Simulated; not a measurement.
# Cr4F23Mg4, a composed functional: a self-consistent calculation at fixed positions

Program: an electronic-structure code (development build), plane waves with its own PAW datasets. The cell is a crystal's, with a point defect. It was generated, and needn't be a real material.

## Input

Lengths are in Å, energies in eV and positions fractional. Keys for the starting density, mixing and convergence are left out.

```yaml
crystal:
  lattice:
    - [7.799556, 4.364825, -0.127982]
    - [-0.048817, 5.777152, 4.344931]
    - [5.218982, -3.070441, 4.532242]
  atoms:
    - { symbol: Cr, position: [0.995695, 0.002628, 0.003248] }
    - { symbol: Cr, position: [0.002445, 0.510084, 0.504479] }
    - { symbol: Cr, position: [0.491912, 0.248639, 0.763431] }
    - { symbol: Cr, position: [0.491415, 0.753107, 0.255255] }
    - { symbol: F, position: [0.242574, 0.324411, 0.42997] }
    - { symbol: F, position: [0.233463, 0.825972, 0.941606] }
    - { symbol: F, position: [0.745, 0.096381, 0.698065] }
    - { symbol: F, position: [0.737119, 0.58986, 0.177917] }
    - { symbol: F, position: [0.064593, 0.041538, 0.731869] }
    - { symbol: F, position: [0.045997, 0.526064, 0.240215] }
    - { symbol: F, position: [0.542242, 0.279839, 0.484794] }
    - { symbol: F, position: [0.552759, 0.772826, 0.982638] }
    - { symbol: F, position: [0.458125, 0.041848, 0.733404] }
    - { symbol: F, position: [0.943723, 0.275922, 0.494328] }
    - { symbol: F, position: [0.949905, 0.789635, 0.973752] }
    - { symbol: F, position: [0.259227, 0.425233, 0.825551] }
    - { symbol: F, position: [0.255895, 0.939228, 0.311598] }
    - { symbol: F, position: [0.744741, 0.168217, 0.079414] }
    - { symbol: F, position: [0.747937, 0.691742, 0.570442] }
    - { symbol: F, position: [0.432867, 0.217785, 0.025109] }
    - { symbol: F, position: [0.43342, 0.726113, 0.514521] }
    - { symbol: F, position: [0.944379, 0.474678, 0.76644] }
    - { symbol: F, position: [0.928761, 0.983571, 0.268075] }
    - { symbol: F, position: [0.074274, 0.200066, 0.015059] }
    - { symbol: F, position: [0.05389, 0.716483, 0.536408] }
    - { symbol: F, position: [0.547708, 0.455438, 0.778799] }
    - { symbol: F, position: [0.553829, 0.948363, 0.275329] }
    - { symbol: Mg, position: [0.010647, 0.994599, 0.501736] }
    - { symbol: Mg, position: [0.016055, 0.482838, 0.983502] }
    - { symbol: Mg, position: [0.499534, 0.259751, 0.237304] }
    - { symbol: Mg, position: [0.504799, 0.732308, 0.767922] }
kpoints:
  mp_grid: { grid: [3, 3, 3], shift: [0.5, 0.5, 0.0] }
magnetization:
  spin_polarized: false
scf:
  occupations: { method: gaussian, width: 0.0418 }
  lower_state_search: "off"
hamiltonian:
  pseudopotentials: { kind: paw }
  xc: { exchange: { slater: 0.52, b88: 0.48 }, correlation: pbe }
basis:
  ecutwfc: 420
```

## Result

- Free energy: -39321.1593 eV per cell, -1268.4245 eV per atom (its zero depends on the PAW datasets)
- Energy extrapolated to zero smearing: -39321.0952 eV per cell
- Valence electrons: 257
- k-points at the start of the run: 14
- Spin: not polarised

Electrons near each atom are the smooth valence density's integral over a sphere (radii in Å: Cr 1.40, F 0.96, Mg 1.40). The spheres may overlap, only waves up to 11 Å⁻¹ are summed, and the values aren't ionic charges.

| Atom | Electrons |
|---|---|
| Cr 1 | 14.72 |
| Cr 2 | 14.47 |
| Cr 3 | 15.30 |
| Cr 4 | 14.54 |
| F 5 | 6.68 |
| F 6 | 6.68 |
| F 7 | 6.66 |
| F 8 | 6.66 |
| F 9 | 6.67 |
| F 10 | 6.67 |
| F 11 | 6.66 |
| F 12 | 6.71 |
| F 13 | 6.76 |
| F 14 | 6.70 |
| F 15 | 6.71 |
| F 16 | 6.72 |
| F 17 | 6.69 |
| F 18 | 6.71 |
| F 19 | 6.66 |
| F 20 | 6.70 |
| F 21 | 6.67 |
| F 22 | 6.70 |
| F 23 | 6.67 |
| F 24 | 6.72 |
| F 25 | 6.75 |
| F 26 | 6.76 |
| F 27 | 6.71 |
| Mg 28 | 9.75 |
| Mg 29 | 9.66 |
| Mg 30 | 9.46 |
| Mg 31 | 9.68 |

Long-wave Fourier components of the smooth valence density, as its integral over the cell times exp(-iG·r), in electrons:

| h k l | d, Å | Re | Im |
|---|---|---|---|
| 1 0 0 | 7.540 | 5.19 | -1.52 |
| 0 0 1 | 6.881 | 2.56 | 8.50 |
| 0 1 0 | 6.635 | 7.70 | -2.88 |
| 1 0 1 | 6.631 | -0.10 | -3.39 |
| 1 1 0 | 6.392 | -6.80 | 0.42 |
| 1 1 1 | 5.294 | -2.98 | 6.65 |
| 0 1 -1 | 5.144 | 0.83 | 6.89 |
| 0 1 1 | 4.478 | 23.6 | -11.5 |
| 1 0 -1 | 4.277 | -3.96 | 2.54 |
| 1 -1 1 | 4.255 | 16.2 | 4.24 |
| 1 1 -1 | 4.244 | 16.6 | -4.72 |
| 1 -1 0 | 4.221 | -1.05 | -1.96 |
| 2 1 1 | 4.201 | 25.2 | -1.17 |
| 2 0 1 | 4.098 | -2.16 | 5.06 |

This state isn't known to be the ground state.
